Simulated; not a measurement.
# Ca4Si6Ag2, r2SCAN: a self-consistent calculation at fixed positions

Program: an electronic-structure code (development build), plane waves with its own PAW datasets. The cell is a slab in vacuum. It was generated, and needn't be a real material.

## Input

Lengths are in Å, energies in eV and positions fractional. Keys for the starting density, mixing and convergence are left out.

```yaml
crystal:
  lattice:
    - [5.953911, 0.0, 0.0]
    - [2.850523, 7.872708, 0.0]
    - [0.0, 0.0, 16.877228]
  atoms:
    - { symbol: Ca, position: [0.291587, 0.888381, 0.088171] }
    - { symbol: Ca, position: [0.9227, 0.802831, 0.251952] }
    - { symbol: Ca, position: [0.285833, 0.427002, 0.09524] }
    - { symbol: Ca, position: [0.898416, 0.306286, 0.247449] }
    - { symbol: Si, position: [0.282402, 0.934239, 0.262155] }
    - { symbol: Si, position: [0.808718, 0.817343, 0.052748] }
    - { symbol: Si, position: [0.46995, 0.642327, 0.217887] }
    - { symbol: Si, position: [0.76623, 0.080788, 0.105913] }
    - { symbol: Si, position: [0.861701, 0.292866, 0.037084] }
    - { symbol: Si, position: [0.259832, 0.451723, 0.300992] }
    - { symbol: Ag, position: [0.450342, 0.143408, 0.212212] }
    - { symbol: Ag, position: [0.667304, 0.593696, 0.108036] }
kpoints:
  mp_grid: { grid: [3, 3, 1], shift: [0.5, 0.0, 0.0] }
magnetization:
  spin_polarized: false
scf:
  occupations: { method: fermi_dirac }
  lower_state_search: "off"
hamiltonian:
  pseudopotentials: { kind: paw }
  xc: r2scan
basis:
  ecutwfc: 500
```

## Result

- Free energy: -26326.6619 eV per cell, -2193.8885 eV per atom (its zero depends on the PAW datasets)
- Energy extrapolated to zero smearing: -26326.5484 eV per cell
- Valence electrons: 102
- k-points at the start of the run: 5
- Spin: not polarised

Electrons near each atom are the smooth valence density's integral over a sphere (radii in Å: Ca 1.40, Si 1.40, Ag 1.40). The spheres may overlap, only waves up to 11 Å⁻¹ are summed, and the values aren't ionic charges.

| Atom | Electrons |
|---|---|
| Ca 1 | 8.47 |
| Ca 2 | 8.40 |
| Ca 3 | 8.34 |
| Ca 4 | 8.34 |
| Si 5 | 3.28 |
| Si 6 | 3.22 |
| Si 7 | 3.55 |
| Si 8 | 3.39 |
| Si 9 | 3.07 |
| Si 10 | 2.92 |
| Ag 11 | 18.20 |
| Ag 12 | 18.43 |

Long-wave Fourier components of the smooth valence density, as its integral over the cell times exp(-iG·r), in electrons:

| h k l | d, Å | Re | Im |
|---|---|---|---|
| 0 0 1 | 16.877 | 45.0 | -75.8 |
| 0 0 2 | 8.439 | -25.6 | -48.1 |
| 0 1 0 | 7.873 | -3.90 | -1.03 |
| 0 1 1 | 7.135 | -10.8 | 4.55 |
| 0 1 -1 | 7.135 | -2.39 | 5.30 |
| 0 1 2 | 5.756 | -5.56 | 18.2 |
| 0 1 -2 | 5.756 | -14.2 | 4.49 |
| 0 0 3 | 5.626 | -17.6 | -2.08 |
| 1 0 0 | 5.598 | -15.0 | 3.72 |
| 1 1 0 | 5.539 | -9.17 | -6.50 |
| 1 0 1 | 5.314 | -9.62 | 16.7 |
| 1 0 -1 | 5.314 | -11.7 | -6.68 |
| 1 1 1 | 5.263 | -2.28 | -0.57 |
| 1 1 -1 | 5.263 | -0.18 | -19.8 |

This state isn't known to be the ground state.
